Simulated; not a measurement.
# Mn2Cs2C6N6, r2SCAN: a self-consistent calculation at fixed positions

Program: an electronic-structure code (development build), plane waves with its own PAW datasets. The cell is disordered. It was generated, and needn't be a real material.

## Input

Lengths are in Å, energies in eV and positions fractional. Keys for the starting density, mixing and convergence are left out.

```yaml
crystal:
  lattice:
    - [7.452276, -1.306839, -0.016929]
    - [0.68723, 6.790737, 0.065799]
    - [1.590555, 0.360174, 6.300256]
  atoms:
    - { symbol: Mn, position: [0.702561, 0.665358, 0.853139] }
    - { symbol: Mn, position: [0.397982, 0.447539, 0.191312] }
    - { symbol: Cs, position: [0.237204, 0.619701, 0.717873] }
    - { symbol: Cs, position: [0.84294, 0.459929, 0.337525] }
    - { symbol: C, position: [0.935457, 0.867205, 0.543629] }
    - { symbol: C, position: [0.102917, 0.062477, 0.773669] }
    - { symbol: C, position: [0.248561, 0.020096, 0.393856] }
    - { symbol: C, position: [0.174415, 0.211026, 0.070804] }
    - { symbol: C, position: [0.795364, 0.044073, 0.770847] }
    - { symbol: C, position: [0.846676, 0.333043, 0.858496] }
    - { symbol: "N", position: [0.08317, 0.887211, 0.151587] }
    - { symbol: "N", position: [0.511811, 0.10927, 0.424035] }
    - { symbol: "N", position: [0.915329, 0.087581, 0.060565] }
    - { symbol: "N", position: [0.468144, 0.908218, 0.953295] }
    - { symbol: "N", position: [0.745798, 0.964981, 0.377903] }
    - { symbol: "N", position: [0.594668, 0.138046, 0.077965] }
kpoints:
  mp_grid: { grid: [3, 3, 3], shift: [0.5, 0.5, 0.0] }
magnetization:
  spin_polarized: false
scf:
  occupations: { method: fermi_dirac }
  lower_state_search: "off"
hamiltonian:
  pseudopotentials: { kind: paw }
  xc: r2scan
basis:
  ecutwfc: 500
```

## Result

- Free energy: -22936.4787 eV per cell, -1433.5299 eV per atom (its zero depends on the PAW datasets)
- Energy extrapolated to zero smearing: -22936.2443 eV per cell
- Valence electrons: 102
- k-points at the start of the run: 14
- Spin: not polarised

Electrons near each atom are the smooth valence density's integral over a sphere (radii in Å: Mn 1.40, Cs 1.40, C 1.06, N 1.02). The spheres may overlap, only waves up to 11 Å⁻¹ are summed, and the values aren't ionic charges.

| Atom | Electrons |
|---|---|
| Mn 1 | 13.76 |
| Mn 2 | 13.70 |
| Cs 3 | 6.68 |
| Cs 4 | 6.69 |
| C 5 | 3.04 |
| C 6 | 2.95 |
| C 7 | 2.91 |
| C 8 | 3.00 |
| C 9 | 3.02 |
| C 10 | 3.05 |
| N 11 | 4.19 |
| N 12 | 4.20 |
| N 13 | 4.25 |
| N 14 | 4.16 |
| N 15 | 4.18 |
| N 16 | 4.15 |

Long-wave Fourier components of the smooth valence density, as its integral over the cell times exp(-iG·r), in electrons:

| h k l | d, Å | Re | Im |
|---|---|---|---|
| 1 0 0 | 7.331 | -4.93 | 9.44 |
| 0 1 0 | 6.767 | 2.46 | 1.40 |
| 0 0 1 | 6.297 | 16.4 | -5.52 |
| 1 0 1 | 5.459 | -15.7 | 9.78 |
| 1 -1 0 | 5.229 | 15.0 | 1.58 |
| 0 1 1 | 4.883 | -20.4 | 0.05 |
| 1 1 0 | 4.750 | 3.68 | 3.94 |
| 0 1 -1 | 4.379 | 12.5 | -1.66 |
| 1 0 -1 | 4.300 | 5.12 | -4.72 |
| 1 1 1 | 4.297 | 17.2 | -14.7 |
| 1 -1 1 | 4.202 | 5.29 | 3.76 |
| 1 -1 -1 | 3.865 | 13.9 | 7.65 |
| 2 0 0 | 3.666 | -8.10 | 6.13 |
| 2 0 1 | 3.555 | 14.6 | -17.2 |

This state isn't known to be the ground state.
